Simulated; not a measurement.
# H8Cs4, r2SCAN: a self-consistent calculation at fixed positions

Program: an electronic-structure code (development build), plane waves with its own PAW datasets. The cell is a known structure type with other elements put in, at an estimated volume. It was generated, and needn't be a real material.

## Input

Lengths are in Å, energies in eV and positions fractional. Keys for the starting density, mixing and convergence are left out.

```yaml
crystal:
  lattice:
    - [7.206392, 0.0, 0.0]
    - [0.0, 4.422297, 0.0]
    - [0.0, 0.0, 8.337431]
  atoms:
    - { symbol: H, position: [0.043, 0.25, 0.174] }
    - { symbol: H, position: [0.457, 0.75, 0.674] }
    - { symbol: H, position: [0.543, 0.25, 0.326] }
    - { symbol: H, position: [0.957, 0.75, 0.826] }
    - { symbol: Cs, position: [0.26029, 0.25, 0.88863] }
    - { symbol: Cs, position: [0.23971, 0.75, 0.38863] }
    - { symbol: Cs, position: [0.76029, 0.25, 0.61137] }
    - { symbol: Cs, position: [0.73971, 0.75, 0.11137] }
    - { symbol: H, position: [0.646, 0.25, 0.9135] }
    - { symbol: H, position: [0.854, 0.75, 0.4135] }
    - { symbol: H, position: [0.146, 0.25, 0.5865] }
    - { symbol: H, position: [0.354, 0.75, 0.0865] }
kpoints:
  mp_grid: { grid: [3, 4, 2], shift: [0.5, 0.0, 0.0] }
magnetization:
  spin_polarized: false
scf:
  occupations: { method: fermi_dirac, width: 0.0121 }
  lower_state_search: "off"
hamiltonian:
  pseudopotentials: { kind: paw }
  xc: r2scan
basis:
  ecutwfc: 500
```

## Result

- Free energy: -22862.4267 eV per cell, -1905.2022 eV per atom (its zero depends on the PAW datasets)
- Energy extrapolated to zero smearing: -22862.4211 eV per cell
- Valence electrons: 44
- k-points at the start of the run: 12
- Spin: not polarised

Electrons near each atom are the smooth valence density's integral over a sphere (radii in Å: H 0.66, Cs 1.40). The spheres may overlap, only waves up to 11 Å⁻¹ are summed, and the values aren't ionic charges.

| Atom | Electrons |
|---|---|
| H 1 | 0.54 |
| H 2 | 0.54 |
| H 3 | 0.54 |
| H 4 | 0.54 |
| Cs 5 | 6.67 |
| Cs 6 | 6.67 |
| Cs 7 | 6.67 |
| Cs 8 | 6.67 |
| H 9 | 0.55 |
| H 10 | 0.55 |
| H 11 | 0.55 |
| H 12 | 0.55 |

Long-wave Fourier components of the smooth valence density, as its integral over the cell times exp(-iG·r), in electrons:

| h k l | d, Å | Re | Im |
|---|---|---|---|
| 1 0 1 | 5.452 | -1.53 | 0.00 |
| 1 0 -1 | 5.452 | -1.53 | 0.00 |
| 0 0 2 | 4.169 | 2.88 | 0.00 |
| 0 1 1 | 3.907 | 10.4 | 0.00 |
| 0 1 -1 | 3.907 | -10.4 | 0.00 |
| 1 0 2 | 3.608 | 13.0 | 0.00 |
| 1 0 -2 | 3.608 | -13.0 | 0.00 |
| 2 0 0 | 3.603 | -14.2 | 0.00 |
| 1 1 1 | 3.434 | -9.80 | 0.00 |
| 1 1 -1 | 3.434 | -9.80 | 0.00 |
| 1 -1 1 | 3.434 | 9.80 | 0.00 |
| 1 -1 -1 | 3.434 | 9.80 | 0.00 |
| 2 0 1 | 3.308 | -1.01 | 0.00 |
| 2 0 -1 | 3.308 | 1.01 | 0.00 |

This state isn't known to be the ground state.
